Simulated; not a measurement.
# Ir2Mo2, PBE: a self-consistent calculation at fixed positions

Program: an electronic-structure code (development build), plane waves with its own PAW datasets. The cell is strained, with displaced atoms. It was generated, and needn't be a real material.

## Input

Lengths are in Å, energies in eV and positions fractional. Keys for the starting density, mixing and convergence are left out.

```yaml
crystal:
  lattice:
    - [4.340729, -0.030743, -0.077463]
    - [-0.019103, 2.868391, -0.032827]
    - [-0.084021, -0.057303, 4.929483]
  atoms:
    - { symbol: Ir, position: [0.274176, 0.517233, 0.664306] }
    - { symbol: Ir, position: [0.757559, 0.508079, 0.366488] }
    - { symbol: Mo, position: [0.203371, 0.937411, 0.19612] }
    - { symbol: Mo, position: [0.773706, 0.990472, 0.846376] }
kpoints:
  mp_grid: { grid: [4, 6, 4], shift: [0.5, 0.5, 0.5] }
magnetization:
  spin_polarized: false
scf:
  occupations: { method: fermi_dirac }
  lower_state_search: "off"
hamiltonian:
  pseudopotentials: { kind: paw }
  xc: pbe
basis:
  ecutwfc: 420
```

## Result

- Free energy: -33782.9874 eV per cell, -8445.7469 eV per atom (its zero depends on the PAW datasets)
- Energy extrapolated to zero smearing: -33782.9338 eV per cell
- Valence electrons: 62
- k-points at the start of the run: 48
- Spin: not polarised

Electrons near each atom are the smooth valence density's integral over a sphere (radii in Å: Ir 1.40, Mo 1.40). The spheres may overlap, only waves up to 11 Å⁻¹ are summed, and the values aren't ionic charges.

| Atom | Electrons |
|---|---|
| Ir 1 | 16.20 |
| Ir 2 | 16.26 |
| Mo 3 | 12.93 |
| Mo 4 | 12.83 |

Long-wave Fourier components of the smooth valence density, as its integral over the cell times exp(-iG·r), in electrons:

| h k l | d, Å | Re | Im |
|---|---|---|---|
| 0 0 1 | 4.926 | -6.32 | 0.24 |
| 1 0 0 | 4.338 | 3.19 | 0.46 |
| 1 0 -1 | 3.314 | -0.70 | 3.44 |
| 1 0 1 | 3.201 | 4.68 | -2.68 |
| 0 1 0 | 2.868 | -4.80 | 4.81 |
| 0 1 -1 | 2.504 | 13.4 | 1.47 |
| 0 0 2 | 2.463 | -11.4 | 2.78 |
| 0 1 1 | 2.453 | 15.9 | -0.90 |
| 1 -1 0 | 2.408 | 1.03 | -0.11 |
| 1 1 0 | 2.377 | 5.40 | 1.08 |
| 1 0 -2 | 2.175 | 18.8 | 3.37 |
| 1 1 -1 | 2.174 | 18.9 | 3.39 |
| 2 0 0 | 2.169 | -21.4 | 1.29 |
| 1 -1 1 | 2.164 | -18.7 | 3.65 |

This state isn't known to be the ground state.
